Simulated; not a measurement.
# CdAg2, r2SCAN: a self-consistent calculation at fixed positions

Program: an electronic-structure code (development build), plane waves with its own PAW datasets. The cell is a known structure type with other elements put in, at an estimated volume, with no exact symmetry. It was generated, and needn't be a real material.

## Input

Lengths are in Å, energies in eV and positions fractional. Keys for the starting density, mixing and convergence are left out.

```yaml
crystal:
  lattice:
    - [2.40360078, 4.15325325, 0.00312054]
    - [-2.4250215, 4.16561974, -0.00412284]
    - [0.00502268, -0.00040072, 3.34138304]
  atoms:
    - { symbol: Cd, position: [0.97925, 0.052873, 0.955114] }
    - { symbol: Ag, position: [0.333496, 0.345473, 0.512337] }
    - { symbol: Ag, position: [0.687239, 0.675962, 0.500833] }
kpoints:
  mp_grid: { grid: [4, 4, 5], shift: [0.5, 0.0, 0.0] }
magnetization:
  spin_polarized: false
scf:
  occupations: { method: methfessel_paxton, width: 0.0195 }
  lower_state_search: "off"
hamiltonian:
  pseudopotentials: { kind: paw }
  xc: r2scan
basis:
  ecutwfc: 500
```

## Result

- Free energy: -23475.4780 eV per cell, -7825.1593 eV per atom (its zero depends on the PAW datasets)
- Energy extrapolated to zero smearing: -23475.4780 eV per cell
- Valence electrons: 58
- k-points at the start of the run: 40
- Spin: not polarised

Electrons near each atom are the smooth valence density's integral over a sphere (radii in Å: Cd 1.40, Ag 1.40). The spheres may overlap, only waves up to 11 Å⁻¹ are summed, and the values aren't ionic charges.

| Atom | Electrons |
|---|---|
| Cd 1 | 18.57 |
| Ag 2 | 18.00 |
| Ag 3 | 17.99 |

Long-wave Fourier components of the smooth valence density, as its integral over the cell times exp(-iG·r), in electrons:

| h k l | d, Å | Re | Im |
|---|---|---|---|
| 0 1 0 | 4.185 | -0.30 | -4.19 |
| 1 0 0 | 4.167 | 2.39 | 2.95 |
| 1 1 0 | 4.159 | -0.83 | -1.01 |
| 0 0 1 | 3.341 | -13.3 | 5.15 |
| 0 1 -1 | 2.615 | 20.7 | -7.27 |
| 1 0 1 | 2.610 | 21.7 | 3.71 |
| 0 1 1 | 2.608 | 24.1 | -1.92 |
| 1 1 -1 | 2.605 | 23.6 | -6.81 |
| 1 1 1 | 2.605 | 23.5 | -1.04 |
| 1 0 -1 | 2.604 | 21.2 | -2.05 |
| 1 -1 0 | 2.414 | 31.0 | 5.09 |
| 1 2 0 | 2.410 | 30.2 | -9.90 |
| 2 1 0 | 2.399 | 31.5 | -4.86 |
| 0 2 0 | 2.093 | -0.83 | -4.89 |

This state isn't known to be the ground state.
